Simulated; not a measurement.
# WO6SbBa2, PBE +U: a self-consistent calculation at fixed positions

Program: an electronic-structure code (development build), plane waves with its own PAW datasets. The cell is a known structure type with other elements put in, at an estimated volume. It was generated, and needn't be a real material.

## Input

Lengths are in Å, energies in eV and positions fractional. Keys for the starting density, mixing and convergence are left out.

```yaml
crystal:
  lattice:
    - [0.0, 4.161464, 4.161464]
    - [4.161464, 0.0, 4.161464]
    - [4.161464, 4.161464, 0.0]
  atoms:
    - { symbol: W, position: [0.5, 0.5, 0.5] }
    - { symbol: O, position: [0.75, 0.25, 0.25] }
    - { symbol: O, position: [0.25, 0.75, 0.25] }
    - { symbol: O, position: [0.25, 0.75, 0.75] }
    - { symbol: O, position: [0.75, 0.25, 0.75] }
    - { symbol: O, position: [0.25, 0.25, 0.75] }
    - { symbol: O, position: [0.75, 0.75, 0.25] }
    - { symbol: Sb, position: [0.0, 0.0, 0.0] }
    - { symbol: Ba, position: [0.25, 0.25, 0.25] }
    - { symbol: Ba, position: [0.75, 0.75, 0.75] }
kpoints:
  mp_grid: { grid: [4, 4, 4], shift: [0.0, 0.0, 0.0] }
magnetization:
  spin_polarized: true
scf:
  occupations: { method: fermi_dirac }
hamiltonian:
  pseudopotentials: { kind: paw }
  xc: pbe
  hubbard:
    projectors: all-electron-ortho-atomic
    sites:
      - { species: W, l: d, u_eff: 1.69 }
      - { species: O, l: p, u_eff: 2.78 }
    v: [{ species: [W, O], l: [d, p], v: 0.76, r_cut: 2.497 }]
basis:
  ecutwfc: 420
```

## Result

- Free energy: -32171.6296 eV per cell, -3217.1630 eV per atom (its zero depends on the PAW datasets)
- Energy extrapolated to zero smearing: -32171.5879 eV per cell
- Valence electrons: 85
- k-points at the start of the run: 36 (the crystal's symmetry wasn't imposed)
- Spin: collinear
- Total spin moment of the cell: about 2.2 μB

Electrons near each atom are the smooth valence density's integral over a sphere (radii in Å: W 1.40, O 0.95, Sb 1.40, Ba 1.40). The spheres may overlap, only waves up to 11 Å⁻¹ are summed, and the values aren't ionic charges. The spin moments are the program's own, from other spheres that don't overlap.

| Atom | Electrons | Spin moment, μB |
|---|---|---|
| W 1 | 12.54 | 0.96 |
| O 2 | 5.75 | 0.05 |
| O 3 | 5.75 | 0.05 |
| O 4 | 5.75 | 0.05 |
| O 5 | 5.75 | 0.05 |
| O 6 | 5.75 | 0.05 |
| O 7 | 5.75 | 0.05 |
| Sb 8 | 13.47 | 0.05 |
| Ba 9 | 7.37 | 0.01 |
| Ba 10 | 7.37 | 0.01 |

Long-wave Fourier components of the smooth valence density, as its integral over the cell times exp(-iG·r), in electrons:

| h k l | d, Å | Re | Im |
|---|---|---|---|
| 0 0 1 | 4.805 | 1.20 | 0.00 |
| 0 1 0 | 4.805 | 1.16 | 0.00 |
| 1 0 0 | 4.805 | 1.20 | 0.00 |
| 1 1 1 | 4.805 | 1.20 | 0.00 |
| 0 1 1 | 4.162 | 20.0 | 0.00 |
| 1 0 1 | 4.162 | 20.0 | 0.00 |
| 1 1 0 | 4.162 | 20.0 | 0.00 |
| 0 1 -1 | 2.943 | 13.3 | 0.00 |
| 1 0 -1 | 2.943 | 13.2 | 0.00 |
| 1 1 2 | 2.943 | 13.2 | 0.00 |
| 1 2 1 | 2.943 | 13.3 | 0.00 |
| 1 -1 0 | 2.943 | 13.3 | 0.00 |
| 2 1 1 | 2.943 | 13.2 | 0.00 |
| 1 2 2 | 2.510 | 1.73 | 0.00 |

This state isn't known to be the ground state.
